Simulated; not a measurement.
# Pb2Pd2O4, a composed functional: a self-consistent calculation at fixed positions

Program: an electronic-structure code (development build), plane waves with its own PAW datasets. The cell is disordered. It was generated, and needn't be a real material.

## Input

Lengths are in Å, energies in eV and positions fractional. Keys for the starting density, mixing and convergence are left out.

```yaml
crystal:
  lattice:
    - [5.141125, 1.343084, 0.836084]
    - [-0.168557, 4.676489, -0.11852]
    - [0.94078, 0.158722, 5.830785]
  atoms:
    - { symbol: Pb, position: [0.94909, 0.896003, 0.893288] }
    - { symbol: Pb, position: [0.571974, 0.596406, 0.719155] }
    - { symbol: Pd, position: [0.172937, 0.338397, 0.564557] }
    - { symbol: Pd, position: [0.27441, 0.812813, 0.23618] }
    - { symbol: O, position: [0.711579, 0.773802, 0.307369] }
    - { symbol: O, position: [0.79346, 0.435034, 0.031554] }
    - { symbol: O, position: [0.64352, 0.202858, 0.294572] }
    - { symbol: O, position: [0.822914, 0.060574, 0.529026] }
kpoints:
  mp_grid: { grid: [4, 4, 3], shift: [0.0, 0.0, 0.5] }
magnetization:
  spin_polarized: false
scf:
  occupations: { method: fermi_dirac, width: 0.0452 }
  lower_state_search: "off"
hamiltonian:
  pseudopotentials: { kind: paw }
  xc: { exchange: { b88: 0.18, rpw86: 0.82 }, correlation: pbesol }
basis:
  ecutwfc: 420
```

## Result

- Free energy: -40323.8586 eV per cell, -5040.4823 eV per atom (its zero depends on the PAW datasets)
- Energy extrapolated to zero smearing: -40323.8313 eV per cell
- Valence electrons: 88
- k-points at the start of the run: 26
- Spin: not polarised

Electrons near each atom are the smooth valence density's integral over a sphere (radii in Å: Pb 1.40, Pd 1.40, O 0.95). The spheres may overlap, only waves up to 11 Å⁻¹ are summed, and the values aren't ionic charges.

| Atom | Electrons |
|---|---|
| Pb 1 | 11.90 |
| Pb 2 | 11.88 |
| Pd 3 | 17.02 |
| Pd 4 | 16.93 |
| O 5 | 5.34 |
| O 6 | 5.39 |
| O 7 | 5.28 |
| O 8 | 5.37 |

Long-wave Fourier components of the smooth valence density, as the integral over the cell of the density times exp(-iG·r), in electrons:

| h k l | d, Å | Re | Im |
|---|---|---|---|
| 0 0 1 | 5.597 | -9.89 | -1.97 |
| 1 0 0 | 4.981 | 4.60 | -0.98 |
| 0 1 0 | 4.563 | -0.13 | 9.26 |
| 1 0 1 | 4.506 | -3.52 | 16.0 |
| 1 1 0 | 3.816 | 9.88 | -4.58 |
| 0 1 -1 | 3.674 | -4.08 | 25.1 |
| 1 1 1 | 3.461 | 11.4 | -9.80 |
| 0 1 1 | 3.413 | 12.1 | 3.07 |
| 1 0 -1 | 3.241 | 7.45 | 2.34 |
| 1 -1 0 | 3.043 | 6.60 | 7.10 |
| 1 -1 1 | 3.001 | -13.5 | 6.51 |
| 1 1 -1 | 2.915 | 14.3 | 2.68 |
| 1 0 2 | 2.863 | 6.83 | 5.53 |
| 0 0 2 | 2.799 | -6.96 | -4.03 |

This state isn't known to be the ground state.
